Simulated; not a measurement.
# Pb2S2, r2SCAN: a self-consistent calculation at fixed positions

Program: an electronic-structure code (development build), plane waves with its own PAW datasets. The cell is a known structure type with other elements put in, at an estimated volume. It was generated, and needn't be a real material.

## Input

Lengths are in Å, energies in eV and positions fractional. Keys for the starting density, mixing and convergence are left out.

```yaml
crystal:
  lattice:
    - [2.964248, 2.820732, 0.0]
    - [2.964248, -2.820732, 0.0]
    - [0.963239, 0.0, -11.005467]
  atoms:
    - { symbol: Pb, position: [0.8018, 0.8018, 0.3518] }
    - { symbol: Pb, position: [0.1982, 0.1982, 0.6482] }
    - { symbol: S, position: [0.7311, 0.7311, 0.5971] }
    - { symbol: S, position: [0.2689, 0.2689, 0.4029] }
kpoints:
  mp_grid: { grid: [5, 5, 2], shift: [0.0, 0.0, 0.0] }
magnetization:
  spin_polarized: false
scf:
  occupations: { method: fermi_dirac }
  lower_state_search: "off"
hamiltonian:
  pseudopotentials: { kind: paw }
  xc: r2scan
basis:
  ecutwfc: 500
```

## Result

- Free energy: -25655.5116 eV per cell, -6413.8779 eV per atom (its zero depends on the PAW datasets)
- Energy extrapolated to zero smearing: -25655.5116 eV per cell
- Valence electrons: 40
- k-points at the start of the run: 18
- Spin: not polarised

Electrons near each atom are the smooth valence density's integral over a sphere (radii in Å: Pb 1.40, S 1.32). The spheres may overlap, only waves up to 11 Å⁻¹ are summed, and the values aren't ionic charges.

| Atom | Electrons |
|---|---|
| Pb 1 | 11.87 |
| Pb 2 | 11.87 |
| S 3 | 5.30 |
| S 4 | 5.30 |

Long-wave Fourier components of the smooth valence density, as its integral over the cell times exp(-iG·r), in electrons:

| h k l | d, Å | Re | Im |
|---|---|---|---|
| 0 0 1 | 11.005 | -25.1 | 0.00 |
| 0 0 2 | 5.503 | -3.20 | 0.00 |
| 0 1 0 | 4.079 | 5.18 | 0.00 |
| 1 0 0 | 4.079 | 5.18 | 0.00 |
| 0 1 1 | 3.902 | 7.05 | 0.00 |
| 1 0 1 | 3.902 | 7.05 | 0.00 |
| 0 1 -1 | 3.752 | -12.4 | 0.00 |
| 1 0 -1 | 3.752 | -12.4 | 0.00 |
| 0 0 3 | 3.668 | 18.6 | 0.00 |
| 0 1 2 | 3.376 | -10.9 | 0.00 |
| 1 0 2 | 3.376 | -10.9 | 0.00 |
| 0 1 -2 | 3.187 | 7.14 | 0.00 |
| 1 0 -2 | 3.187 | 7.14 | 0.00 |
| 1 1 0 | 2.953 | -16.8 | 0.00 |

This state isn't known to be the ground state.
